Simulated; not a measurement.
# La2, a composed functional: a self-consistent calculation at fixed positions

Program: an electronic-structure code (development build), plane waves with its own PAW datasets. The cell is a known structure type with other elements put in, at an estimated volume. It was generated, and needn't be a real material.

## Input

Lengths are in Å, energies in eV and positions fractional. Keys for the starting density, mixing and convergence are left out.

```yaml
crystal:
  lattice:
    - [2.156702, 3.735516, 0.0]
    - [-2.156702, 3.735516, 0.0]
    - [0.0, 0.0, 7.066178]
  atoms:
    - { symbol: La, position: [0.33333, 0.33334, 0.25] }
    - { symbol: La, position: [0.66666, 0.66667, 0.75] }
kpoints:
  mp_grid: { grid: [3, 3, 2], shift: [0, 0, 0] }
magnetization:
  spin_polarized: false
scf:
  occupations: { method: cold, width: 0.1097 }
hamiltonian:
  pseudopotentials: { kind: paw }
  xc:
    exchange: pbe
    correlation: pbe
    exx: { coeff: 0.233, omega: 0.31 }
basis:
  ecutwfc: 420
```

## Result

The hybrid ran on the mesh above. Its free energy and density were then corrected to a 5×5×3 mesh, by adding the change that a PBE run showed between the two meshes.

- Free energy: -12507.5593 eV per cell, -6253.7797 eV per atom (its zero depends on the PAW datasets)
- Valence electrons: 22
- k-points at the start of the run: 6
- Spin: not polarised

Electrons near each atom are the smooth valence density's integral over a sphere (radii in Å: La 1.40). The spheres may overlap, only waves up to 11 Å⁻¹ are summed, and the values aren't ionic charges.

| Atom | Electrons |
|---|---|
| La 1 | 8.02 |
| La 2 | 8.02 |

Long-wave Fourier components of the smooth valence density, as its integral over the cell times exp(-iG·r), in electrons:

| h k l | d, Å | Re | Im |
|---|---|---|---|
| 0 1 0 | 3.736 | -5.26 | 0.00 |
| 1 0 0 | 3.736 | -5.26 | 0.00 |
| 1 1 0 | 3.736 | -5.26 | 0.00 |
| 0 0 2 | 3.533 | -9.86 | 0.00 |
| 0 1 1 | 3.302 | -7.78 | 0.00 |
| 0 1 -1 | 3.302 | 7.78 | 0.00 |
| 1 0 1 | 3.302 | -7.78 | 0.00 |
| 1 0 -1 | 3.302 | 7.78 | 0.00 |
| 1 1 1 | 3.302 | 7.78 | 0.00 |
| 1 1 -1 | 3.302 | -7.78 | 0.00 |
| 0 1 2 | 2.567 | 3.03 | 0.00 |
| 0 1 -2 | 2.567 | 3.03 | 0.00 |
| 1 0 2 | 2.567 | 3.03 | 0.00 |
| 1 0 -2 | 2.567 | 3.03 | 0.00 |

This state isn't known to be the ground state.
